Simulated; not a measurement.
# DyCl2, PBE +U: a self-consistent calculation at fixed positions

Program: an electronic-structure code (development build), plane waves with its own PAW datasets. The cell is a known structure type with other elements put in, at an estimated volume. It was generated, and needn't be a real material.

## Input

Lengths are in Å, energies in eV and positions fractional. Keys for the starting density, mixing and convergence are left out.

```yaml
crystal:
  lattice:
    - [0.0, 3.37560133, 3.37560133]
    - [3.37560133, 0.0, 3.37560133]
    - [3.37560133, 3.37560133, 0.0]
  atoms:
    - { symbol: Dy, position: [0.0, 0.0, 0.0], spin: 4.0 }
    - { symbol: Cl, position: [0.25, 0.25, 0.25] }
    - { symbol: Cl, position: [0.75, 0.75, 0.75] }
kpoints:
  mp_grid: { grid: [5, 5, 5], shift: [0.0, 0.0, 0.0] }
magnetization:
  spin_polarized: true
scf:
  occupations: { method: fermi_dirac, width: 0.047 }
hamiltonian:
  pseudopotentials: { kind: paw }
  xc: pbe
  hubbard:
    projectors: all-electron-ortho-atomic
    sites: [{ species: Dy, l: f, u_eff: 2.77 }]
basis:
  ecutwfc: 420
```

## Result

- Free energy: -12770.6781 eV per cell, -4256.8927 eV per atom (its zero depends on the PAW datasets)
- Energy extrapolated to zero smearing: -12770.6780 eV per cell
- Valence electrons: 34
- k-points at the start of the run: 63 (the crystal's symmetry wasn't imposed)
- Spin: collinear
- Total spin moment of the cell: about 4.0 μB

Electrons near each atom are the smooth valence density's integral over a sphere (radii in Å: Dy 1.40, Cl 1.28). The spheres may overlap, only waves up to 11 Å⁻¹ are summed, and the values aren't ionic charges. The spin moments are the program's own, from other spheres that don't overlap.

| Atom | Electrons | Spin moment, μB |
|---|---|---|
| Dy 1 | 17.89 | 3.99 |
| Cl 2 | 6.28 | -0.01 |
| Cl 3 | 6.28 | -0.01 |

Eigenvalues of the Hubbard occupation matrices (spin up; spin down):

- Dy 1 4f: 1.00 1.00 1.00 1.00 1.00 1.00 1.00; 0.00 0.00 0.00 0.01 0.99 0.99 0.99

Long-wave Fourier components of the smooth valence density, as the integral over the cell of the density times exp(-iG·r), in electrons:

| h k l | d, Å | Re | Im |
|---|---|---|---|
| 0 0 1 | 3.898 | 14.9 | 0.00 |
| 0 1 0 | 3.898 | 14.9 | 0.00 |
| 1 0 0 | 3.898 | 14.9 | 0.00 |
| 1 1 1 | 3.898 | 14.9 | 0.00 |
| 0 1 1 | 3.376 | 5.53 | 0.00 |
| 1 0 1 | 3.376 | 5.53 | 0.00 |
| 1 1 0 | 3.376 | 5.53 | 0.00 |
| 1 2 1 | 2.387 | 15.4 | 0.00 |
| 2 1 1 | 2.387 | 15.4 | 0.00 |
| 0 1 -1 | 2.387 | 15.4 | 0.00 |
| 1 0 -1 | 2.387 | 15.4 | 0.00 |
| 1 1 2 | 2.387 | 15.4 | 0.00 |
| 1 -1 0 | 2.387 | 15.4 | 0.00 |
| 0 1 2 | 2.036 | 9.02 | 0.00 |

This state isn't known to be the ground state. An open f shell has many self-consistent states, and a run often ends in a higher one.
